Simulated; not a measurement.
# Si2LuRh2, PBE: a self-consistent calculation at fixed positions

Program: an electronic-structure code (development build), plane waves with its own PAW datasets. The cell is strained, with displaced atoms. It was generated, and needn't be a real material.

## Input

Lengths are in Å, energies in eV and positions fractional. Keys for the starting density, mixing and convergence are left out.

```yaml
crystal:
  lattice:
    - [0.133522, 4.149805, 0.01239]
    - [4.091398, 0.133522, -0.065186]
    - [2.192457, 2.126458, -4.857196]
  atoms:
    - { symbol: Si, position: [0.357109, 0.37272, 0.281128] }
    - { symbol: Si, position: [0.631374, 0.604949, 0.726936] }
    - { symbol: Lu, position: [0.98126, 0.993895, 0.034817] }
    - { symbol: Rh, position: [0.768245, 0.303082, 0.495671] }
    - { symbol: Rh, position: [0.250288, 0.742968, 0.529462] }
kpoints:
  mp_grid: { grid: [5, 5, 4], shift: [0.5, 0.5, 0.5] }
magnetization:
  spin_polarized: false
scf:
  occupations: { method: fermi_dirac }
  lower_state_search: "off"
hamiltonian:
  pseudopotentials: { kind: paw }
  xc: pbe
basis:
  ecutwfc: 420
```

## Result

- Free energy: -28813.8004 eV per cell, -5762.7601 eV per atom (its zero depends on the PAW datasets)
- Energy extrapolated to zero smearing: -28813.7560 eV per cell
- Valence electrons: 67
- k-points at the start of the run: 50
- Spin: not polarised

Electrons near each atom are the smooth valence density's integral over a sphere (radii in Å: Si 1.40, Lu 1.40, Rh 1.40). The spheres may overlap, only waves up to 11 Å⁻¹ are summed, and the values aren't ionic charges.

| Atom | Electrons |
|---|---|
| Si 1 | 3.95 |
| Si 2 | 4.35 |
| Lu 3 | 22.80 |
| Rh 4 | 16.84 |
| Rh 5 | 16.75 |

Long-wave Fourier components of the smooth valence density, as its integral over the cell times exp(-iG·r), in electrons:

| h k l | d, Å | Re | Im |
|---|---|---|---|
| 0 0 1 | 4.829 | -8.18 | -2.35 |
| 1 0 0 | 3.818 | 18.3 | 2.12 |
| 0 1 1 | 3.806 | 19.1 | -4.03 |
| 1 0 1 | 3.797 | 18.1 | -2.15 |
| 0 1 0 | 3.717 | 11.8 | 1.24 |
| 1 1 1 | 3.007 | -1.19 | 5.14 |
| 1 -1 0 | 2.818 | -1.92 | -0.53 |
| 1 1 2 | 2.574 | 31.8 | -11.0 |
| 0 1 2 | 2.569 | 15.8 | -6.12 |
| 1 0 -1 | 2.552 | 12.6 | 5.11 |
| 1 0 2 | 2.533 | 12.8 | -4.20 |
| 1 1 0 | 2.532 | 32.4 | -1.24 |
| 0 1 -1 | 2.489 | 20.6 | 3.60 |
| 1 -1 -1 | 2.464 | 31.4 | 7.34 |

This state isn't known to be the ground state.
